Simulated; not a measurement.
# La2V2O3Se2, PBE: a self-consistent calculation at fixed positions

Program: an electronic-structure code (development build), plane waves with its own PAW datasets. The cell is a known structure type with other elements put in, at an estimated volume. It was generated, and needn't be a real material.

## Input

Lengths are in Å, energies in eV and positions fractional. Keys for the starting density, mixing and convergence are left out.

```yaml
crystal:
  lattice:
    - [0.0, 4.12170979, 0.0]
    - [4.12170979, 0.0, 0.0]
    - [2.06085439, 2.06085439, -9.32965953]
  atoms:
    - { symbol: La, position: [0.68344, 0.68344, 0.63312] }
    - { symbol: La, position: [0.31656, 0.31656, 0.36688] }
    - { symbol: V, position: [0.0, 0.5, 0.0] }
    - { symbol: V, position: [0.5, 0.0, 0.0] }
    - { symbol: O, position: [0.25, 0.75, 0.5] }
    - { symbol: O, position: [0.75, 0.25, 0.5] }
    - { symbol: O, position: [0.5, 0.5, 0.0] }
    - { symbol: Se, position: [0.09516, 0.09516, 0.80968] }
    - { symbol: Se, position: [0.90484, 0.90484, 0.19032] }
  symmetry: { detect: false, time_reversal: true }
kpoints:
  mp_grid: { grid: [5, 5, 2], shift: [0.0, 0.0, 0.5] }
magnetization:
  spin_polarized: true
scf:
  occupations: { method: methfessel_paxton, width: 0.1429 }
  lower_state_search: "off"
hamiltonian:
  pseudopotentials: { kind: paw }
  xc: pbe
basis:
  ecutwfc: 420
```

## Result

- Free energy: -30978.2122 eV per cell, -3442.0236 eV per atom (its zero depends on the PAW datasets)
- Energy extrapolated to zero smearing: -30978.2115 eV per cell
- Valence electrons: 98
- k-points at the start of the run: 25
- Spin: collinear
- Total spin moment of the cell: about 0.0 μB

Electrons near each atom are the smooth valence density's integral over a sphere (radii in Å: La 1.40, V 1.40, O 0.95, Se 1.40). The spheres may overlap, only waves up to 11 Å⁻¹ are summed, and the values aren't ionic charges. The spin moments are the program's own, from other spheres that don't overlap.

| Atom | Electrons | Spin moment, μB |
|---|---|---|
| La 1 | 8.24 | 0.00 |
| La 2 | 8.24 | 0.00 |
| V 3 | 12.27 | -1.66 |
| V 4 | 12.27 | 1.66 |
| O 5 | 5.69 | 0.00 |
| O 6 | 5.69 | 0.00 |
| O 7 | 5.71 | 0.00 |
| Se 8 | 15.15 | 0.00 |
| Se 9 | 15.15 | 0.00 |

Long-wave Fourier components of the smooth valence density, as its integral over the cell times exp(-iG·r), in electrons:

| h k l | d, Å | Re | Im |
|---|---|---|---|
| 0 0 1 | 9.330 | 16.9 | 0.00 |
| 0 0 2 | 4.665 | 16.3 | 0.00 |
| 0 1 0 | 4.025 | 11.1 | 0.00 |
| 1 0 0 | 4.025 | 11.1 | 0.00 |
| 0 1 1 | 4.025 | 11.1 | 0.00 |
| 1 0 1 | 4.025 | 11.1 | 0.00 |
| 0 1 -1 | 3.436 | -0.67 | 0.00 |
| 1 0 -1 | 3.436 | -0.67 | 0.00 |
| 0 1 2 | 3.436 | -0.67 | 0.00 |
| 1 0 2 | 3.436 | -0.67 | 0.00 |
| 0 0 3 | 3.110 | -0.82 | 0.00 |
| 1 -1 0 | 2.914 | 8.18 | 0.00 |
| 1 1 1 | 2.914 | 8.18 | 0.00 |
| 0 1 -2 | 2.766 | -30.7 | 0.00 |

This state isn't known to be the ground state.
